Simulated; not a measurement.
# LiCs2F5Ga, PBE: a self-consistent calculation at fixed positions

Program: an electronic-structure code (development build), plane waves with its own PAW datasets. The cell is a crystal's, with a point defect. It was generated, and needn't be a real material.

## Input

Lengths are in Å, energies in eV and positions fractional. Keys for the starting density, mixing and convergence are left out.

```yaml
crystal:
  lattice:
    - [3.223594, 5.613948, -0.02254]
    - [-3.215835, 5.609468, -0.008925]
    - [-0.011081, -0.014786, 5.307424]
  atoms:
    - { symbol: Li, position: [0.987981, 0.002663, 0.47208] }
    - { symbol: Cs, position: [0.337697, 0.340125, 0.269389] }
    - { symbol: Cs, position: [0.674246, 0.633047, 0.712587] }
    - { symbol: F, position: [0.111781, 0.149251, 0.756368] }
    - { symbol: F, position: [0.703195, 0.152407, 0.740755] }
    - { symbol: F, position: [0.131447, 0.736698, 0.773221] }
    - { symbol: F, position: [0.852249, 0.854777, 0.238662] }
    - { symbol: F, position: [0.861054, 0.295167, 0.237458] }
    - { symbol: Ga, position: [0.986125, 0.005589, 0.98106] }
kpoints:
  mp_grid: { grid: [3, 3, 4], shift: [0.0, 0.5, 0.0] }
magnetization:
  spin_polarized: false
scf:
  occupations: { method: fermi_dirac }
  lower_state_search: "off"
hamiltonian:
  pseudopotentials: { kind: paw }
  xc: pbe
basis:
  ecutwfc: 420
```

## Result

- Free energy: -19379.5312 eV per cell, -2153.2812 eV per atom (its zero depends on the PAW datasets)
- Energy extrapolated to zero smearing: -19379.4820 eV per cell
- Valence electrons: 69
- k-points at the start of the run: 19
- Spin: not polarised

Electrons near each atom are the smooth valence density's integral over a sphere (radii in Å: Li 1.40, Cs 1.40, F 0.96, Ga 1.40). The spheres may overlap, only waves up to 11 Å⁻¹ are summed, and the values aren't ionic charges.

| Atom | Electrons |
|---|---|
| Li 1 | 3.08 |
| Cs 2 | 6.68 |
| Cs 3 | 6.69 |
| F 4 | 6.70 |
| F 5 | 6.69 |
| F 6 | 6.71 |
| F 7 | 6.67 |
| F 8 | 6.67 |
| Ga 9 | 12.48 |

Long-wave Fourier components of the smooth valence density, as its integral over the cell times exp(-iG·r), in electrons:

| h k l | d, Å | Re | Im |
|---|---|---|---|
| 1 1 0 | 5.612 | 18.7 | 4.86 |
| 1 0 0 | 5.589 | 23.4 | 9.01 |
| 0 1 0 | 5.582 | 15.5 | -6.38 |
| 0 0 1 | 5.307 | 8.42 | 7.27 |
| 1 1 -1 | 3.867 | 3.36 | -5.87 |
| 1 0 -1 | 3.861 | 5.68 | -0.73 |
| 0 1 1 | 3.848 | 4.86 | 5.14 |
| 1 1 1 | 3.845 | 14.7 | 7.84 |
| 0 1 -1 | 3.845 | 12.9 | -4.57 |
| 1 0 1 | 3.836 | 14.5 | 0.15 |
| 2 1 0 | 3.237 | 14.7 | 0.96 |
| 1 2 0 | 3.233 | 3.43 | 1.70 |
| 1 -1 0 | 3.220 | 13.9 | 2.42 |
| 2 2 0 | 2.806 | -6.73 | 4.27 |

This state isn't known to be the ground state.
